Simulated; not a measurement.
# Cl2O12N2, r2SCAN: a self-consistent calculation at fixed positions

Program: an electronic-structure code (development build), plane waves with its own PAW datasets. The cell is disordered. It was generated, and needn't be a real material.

## Input

Lengths are in Å, energies in eV and positions fractional. Keys for the starting density, mixing and convergence are left out.

```yaml
crystal:
  lattice:
    - [6.398069, -1.371792, -0.504669]
    - [0.121355, 5.819016, 0.856736]
    - [1.188504, -0.250878, 6.133292]
  atoms:
    - { symbol: Cl, position: [0.434195, 0.241653, 0.777748] }
    - { symbol: Cl, position: [0.376963, 0.735167, 0.726723] }
    - { symbol: O, position: [0.755132, 0.037262, 0.700109] }
    - { symbol: O, position: [0.570328, 0.54169, 0.416275] }
    - { symbol: O, position: [0.021536, 0.87749, 0.842092] }
    - { symbol: O, position: [0.201737, 0.005314, 0.466249] }
    - { symbol: "N", position: [0.984218, 0.250707, 0.272867] }
    - { symbol: "N", position: [0.365957, 0.324291, 0.190509] }
    - { symbol: O, position: [0.362186, 0.916182, 0.125571] }
    - { symbol: O, position: [0.119739, 0.626411, 0.368573] }
    - { symbol: O, position: [0.765893, 0.265357, 0.992818] }
    - { symbol: O, position: [0.607135, 0.081143, 0.346124] }
    - { symbol: O, position: [0.857583, 0.848312, 0.40319] }
    - { symbol: O, position: [0.614268, 0.68307, 0.040406] }
    - { symbol: O, position: [0.816794, 0.514423, 0.660082] }
    - { symbol: O, position: [0.083143, 0.302174, 0.63711] }
kpoints:
  mp_grid: { grid: [3, 3, 3], shift: [0.5, 0.5, 0.0] }
magnetization:
  spin_polarized: false
scf:
  occupations: { method: fermi_dirac, width: 0.0387 }
  lower_state_search: "off"
hamiltonian:
  pseudopotentials: { kind: paw }
  xc: r2scan
basis:
  ecutwfc: 500
```

## Result

- Free energy: -9676.7841 eV per cell, -604.7990 eV per atom (its zero depends on the PAW datasets)
- Energy extrapolated to zero smearing: -9676.7320 eV per cell
- Valence electrons: 96
- k-points at the start of the run: 14
- Spin: not polarised

Electrons near each atom are the smooth valence density's integral over a sphere (radii in Å: Cl 1.28, O 0.95, N 1.02). The spheres may overlap, only waves up to 11 Å⁻¹ are summed, and the values aren't ionic charges.

| Atom | Electrons |
|---|---|
| Cl 1 | 5.76 |
| Cl 2 | 5.74 |
| O 3 | 5.03 |
| O 4 | 5.06 |
| O 5 | 5.04 |
| O 6 | 5.05 |
| N 7 | 3.88 |
| N 8 | 3.89 |
| O 9 | 5.05 |
| O 10 | 5.04 |
| O 11 | 5.05 |
| O 12 | 5.04 |
| O 13 | 5.02 |
| O 14 | 5.04 |
| O 15 | 5.03 |
| O 16 | 5.04 |

Long-wave Fourier components of the smooth valence density, as its integral over the cell times exp(-iG·r), in electrons:

| h k l | d, Å | Re | Im |
|---|---|---|---|
| 1 0 0 | 6.367 | -2.74 | 3.85 |
| 0 0 1 | 6.152 | -10.8 | 0.98 |
| 0 1 0 | 5.715 | 6.03 | -1.04 |
| 1 -1 0 | 4.791 | -0.13 | -1.73 |
| 1 0 1 | 4.779 | -12.0 | 6.20 |
| 0 1 1 | 4.499 | 2.20 | -1.47 |
| 1 0 -1 | 4.138 | -5.62 | -2.37 |
| 0 1 -1 | 3.933 | -0.13 | -0.87 |
| 1 1 0 | 3.863 | 3.73 | -3.14 |
| 1 -1 -1 | 3.789 | -3.79 | -1.07 |
| 1 -1 1 | 3.771 | -2.56 | 0.54 |
| 1 1 1 | 3.569 | 4.83 | -0.50 |
| 2 0 0 | 3.183 | -0.44 | -0.78 |
| 0 0 2 | 3.076 | -5.68 | 4.02 |

This state isn't known to be the ground state.
